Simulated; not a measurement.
# K4Pb2Cd2Se, r2SCAN: a self-consistent calculation at fixed positions

Program: an electronic-structure code (development build), plane waves with its own PAW datasets. The cell is a crystal's, with a point defect. It was generated, and needn't be a real material.

## Input

Lengths are in Å, energies in eV and positions fractional. Keys for the starting density, mixing and convergence are left out.

```yaml
crystal:
  lattice:
    - [-6.531328, -0.08984, -0.130505]
    - [0.050858, -4.584373, 5.4677]
    - [0.170523, 4.671272, 5.535934]
  atoms:
    - { symbol: K, position: [0.758601, 0.302285, 0.997731] }
    - { symbol: K, position: [0.223022, 0.005733, 0.290772] }
    - { symbol: K, position: [0.73252, 0.962477, 0.704121] }
    - { symbol: K, position: [0.230584, 0.701556, 0.949797] }
    - { symbol: Pb, position: [0.769957, 0.763624, 0.221737] }
    - { symbol: Pb, position: [0.249494, 0.237942, 0.765449] }
    - { symbol: Cd, position: [0.01072, 0.512264, 0.491736] }
    - { symbol: Cd, position: [0.512953, 0.503973, 0.496715] }
    - { symbol: Se, position: [0.441657, 0.740659, 0.619113] }
kpoints:
  mp_grid: { grid: [3, 3, 3], shift: [0.5, 0.5, 0.5] }
magnetization:
  spin_polarized: false
scf:
  occupations: { method: fermi_dirac }
  lower_state_search: "off"
hamiltonian:
  pseudopotentials: { kind: paw }
  xc: r2scan
basis:
  ecutwfc: 500
```

## Result

- Free energy: -52026.4590 eV per cell, -5780.7177 eV per atom (its zero depends on the PAW datasets)
- Energy extrapolated to zero smearing: -52026.3830 eV per cell
- Valence electrons: 120
- k-points at the start of the run: 14
- Spin: not polarised

Electrons near each atom are the smooth valence density's integral over a sphere (radii in Å: K 1.40, Pb 1.40, Cd 1.40, Se 1.40). The spheres may overlap, only waves up to 11 Å⁻¹ are summed, and the values aren't ionic charges.

| Atom | Electrons |
|---|---|
| K 1 | 7.81 |
| K 2 | 7.84 |
| K 3 | 7.94 |
| K 4 | 7.88 |
| Pb 5 | 12.06 |
| Pb 6 | 12.03 |
| Cd 7 | 18.69 |
| Cd 8 | 19.07 |
| Se 9 | 15.56 |

Long-wave Fourier components of the smooth valence density, as its integral over the cell times exp(-iG·r), in electrons:

| h k l | d, Å | Re | Im |
|---|---|---|---|
| 0 0 1 | 7.131 | -33.4 | 11.4 |
| 0 1 0 | 7.030 | -25.1 | 18.4 |
| 1 0 0 | 6.526 | -10.4 | -5.00 |
| 0 1 1 | 5.498 | 36.7 | -12.2 |
| 1 0 -1 | 4.928 | -3.05 | 16.6 |
| 1 -1 0 | 4.796 | 6.26 | 10.2 |
| 1 1 0 | 4.769 | -4.45 | -10.5 |
| 1 0 1 | 4.707 | 24.0 | -7.73 |
| 0 1 -1 | 4.626 | 18.2 | -11.1 |
| 1 -1 -1 | 4.290 | 14.0 | -4.29 |
| 1 1 1 | 4.125 | 3.57 | 11.1 |
| 1 1 -1 | 3.822 | 6.17 | 5.29 |
| 1 -1 1 | 3.728 | -25.9 | -12.9 |
| 0 0 2 | 3.565 | 14.2 | -8.08 |

This state isn't known to be the ground state.
